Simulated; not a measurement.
# Sc4S3, a composed functional: a self-consistent calculation at fixed positions

Program: an electronic-structure code (development build), plane waves with its own PAW datasets. The cell is a crystal's, with a point defect. It was generated, and needn't be a real material.

## Input

Lengths are in Å, energies in eV and positions fractional. Keys for the starting density, mixing and convergence are left out.

```yaml
crystal:
  lattice:
    - [-2.60951, -0.057144, 2.63884]
    - [2.571672, -5.257533, 2.715291]
    - [2.560069, 5.131642, 2.475112]
  atoms:
    - { symbol: Sc, position: [0.011423, 0.235872, 0.743879] }
    - { symbol: Sc, position: [0.994553, 0.755917, 0.26052] }
    - { symbol: Sc, position: [0.506961, 0.251341, 0.252402] }
    - { symbol: Sc, position: [0.502715, 0.744781, 0.748551] }
    - { symbol: S, position: [0.995799, 0.001133, 0.991552] }
    - { symbol: S, position: [0.50312, 0.994214, 0.496908] }
    - { symbol: S, position: [0.470926, 0.506355, 0.004526] }
kpoints:
  mp_grid: { grid: [5, 3, 3], shift: [0.0, 0.0, 0.5] }
magnetization:
  spin_polarized: false
scf:
  occupations: { method: fermi_dirac }
  lower_state_search: "off"
hamiltonian:
  pseudopotentials: { kind: paw }
  xc: { exchange: { b88: 0.26, slater: 0.74 }, correlation: pbe }
total_charge: 1
basis:
  ecutwfc: 420
```

## Result

- Free energy: -10966.4950 eV per cell, -1566.6421 eV per atom (its zero depends on the PAW datasets)
- Energy extrapolated to zero smearing: -10966.4271 eV per cell
- Valence electrons: 61
- k-points at the start of the run: 23
- Spin: not polarised

Electrons near each atom are the smooth valence density's integral over a sphere (radii in Å: Sc 1.40, S 1.32). The spheres may overlap, only waves up to 11 Å⁻¹ are summed, and the values aren't ionic charges.

| Atom | Electrons |
|---|---|
| Sc 1 | 9.53 |
| Sc 2 | 9.54 |
| Sc 3 | 9.41 |
| Sc 4 | 9.44 |
| S 5 | 5.40 |
| S 6 | 5.45 |
| S 7 | 5.38 |

Long-wave Fourier components of the smooth valence density, as its integral over the cell times exp(-iG·r), in electrons:

| h k l | d, Å | Re | Im |
|---|---|---|---|
| 0 1 0 | 6.067 | 5.65 | 0.37 |
| 0 0 1 | 5.875 | 3.59 | 0.04 |
| 0 1 -1 | 5.191 | -4.49 | -0.74 |
| 1 0 0 | 3.710 | -3.35 | -0.32 |
| 0 1 1 | 3.648 | -3.40 | 0.25 |
| 1 1 0 | 3.203 | 3.36 | 0.41 |
| 0 2 -1 | 3.169 | 1.40 | -0.58 |
| 1 0 -1 | 3.149 | 1.36 | -0.79 |
| 1 -1 0 | 3.128 | 4.24 | 0.83 |
| 1 0 1 | 3.124 | 3.06 | -0.23 |
| 0 1 -2 | 3.086 | 3.11 | -0.35 |
| 1 1 -1 | 3.063 | -17.4 | 0.30 |
| 0 2 0 | 3.034 | -17.2 | -1.02 |
| 1 -1 1 | 2.975 | -17.1 | 1.95 |

This state isn't known to be the ground state.
